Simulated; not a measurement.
# CuNiSb2, a composed functional: a self-consistent calculation at fixed positions

Program: an electronic-structure code (development build), plane waves with its own PAW datasets. The cell matches entry 9014572 of the Crystallography Open Database, at 1.021 times its volume per atom.

## Input

Lengths are in Å, energies in eV and positions fractional. Keys for the starting density, mixing and convergence are left out.

```yaml
crystal:
  lattice:
    - [4.079201, 0.0, 0.0]
    - [-2.039601, 3.532693, 0.0]
    - [0.0, 0.0, 5.17397]
  atoms:
    - { symbol: Cu, position: [0.0, 0.0, 0.0], spin: 1.0 }
    - { symbol: Ni, position: [0.0, 0.0, 0.5], spin: -2.0 }
    - { symbol: Sb, position: [0.33333, 0.66667, 0.2703] }
    - { symbol: Sb, position: [0.66667, 0.33333, 0.7297] }
kpoints:
  mp_grid: { grid: [3, 3, 2], shift: [0, 0, 0] }
magnetization:
  spin_polarized: true
scf:
  occupations: { method: fermi_dirac }
hamiltonian:
  pseudopotentials: { kind: paw }
  xc:
    exchange: pbe
    correlation: pbe
    exx: { coeff: 0.208, omega: 0.215 }
basis:
  ecutwfc: 420
```

## Result

The hybrid ran on the mesh above. Its free energy and density were then corrected to a 5×5×4 mesh, by adding the change that a PBE run showed between the two meshes.

- Free energy: -25439.0532 eV per cell, -6359.7633 eV per atom (its zero depends on the PAW datasets)
- Valence electrons: 67
- k-points at the start of the run: 6
- Spin: collinear
- Total spin moment of the cell: about 0.2 μB

Electrons near each atom are the smooth valence density's integral over a sphere (radii in Å: Cu 1.40, Ni 1.38, Sb 1.40). The spheres may overlap, only waves up to 11 Å⁻¹ are summed, and the values aren't ionic charges. The spin moments are the program's own, from other spheres that don't overlap.

| Atom | Electrons | Spin moment, μB |
|---|---|---|
| Cu 1 | 18.64 | 0.00 |
| Ni 2 | 17.89 | 0.14 |
| Sb 3 | 13.09 | 0.00 |
| Sb 4 | 13.09 | 0.00 |

Long-wave Fourier components of the smooth valence density, as its integral over the cell times exp(-iG·r), in electrons:

| h k l | d, Å | Re | Im |
|---|---|---|---|
| 0 0 1 | 5.174 | -2.17 | 0.00 |
| 0 1 0 | 3.533 | 20.3 | 0.00 |
| 1 0 0 | 3.533 | 20.3 | 0.00 |
| 1 -1 0 | 3.533 | 20.3 | 0.00 |
| 0 1 1 | 2.917 | 16.8 | 0.00 |
| 0 1 -1 | 2.917 | -12.8 | 0.00 |
| 1 0 1 | 2.917 | -12.8 | 0.00 |
| 1 0 -1 | 2.917 | 16.8 | 0.00 |
| 1 -1 1 | 2.917 | 16.8 | 0.00 |
| 1 -1 -1 | 2.917 | -12.8 | 0.00 |
| 0 0 2 | 2.587 | 11.2 | 0.00 |
| 0 1 2 | 2.087 | 25.9 | 0.00 |
| 0 1 -2 | 2.087 | 31.3 | 0.00 |
| 1 0 2 | 2.087 | 31.3 | 0.00 |

This state isn't known to be the ground state.
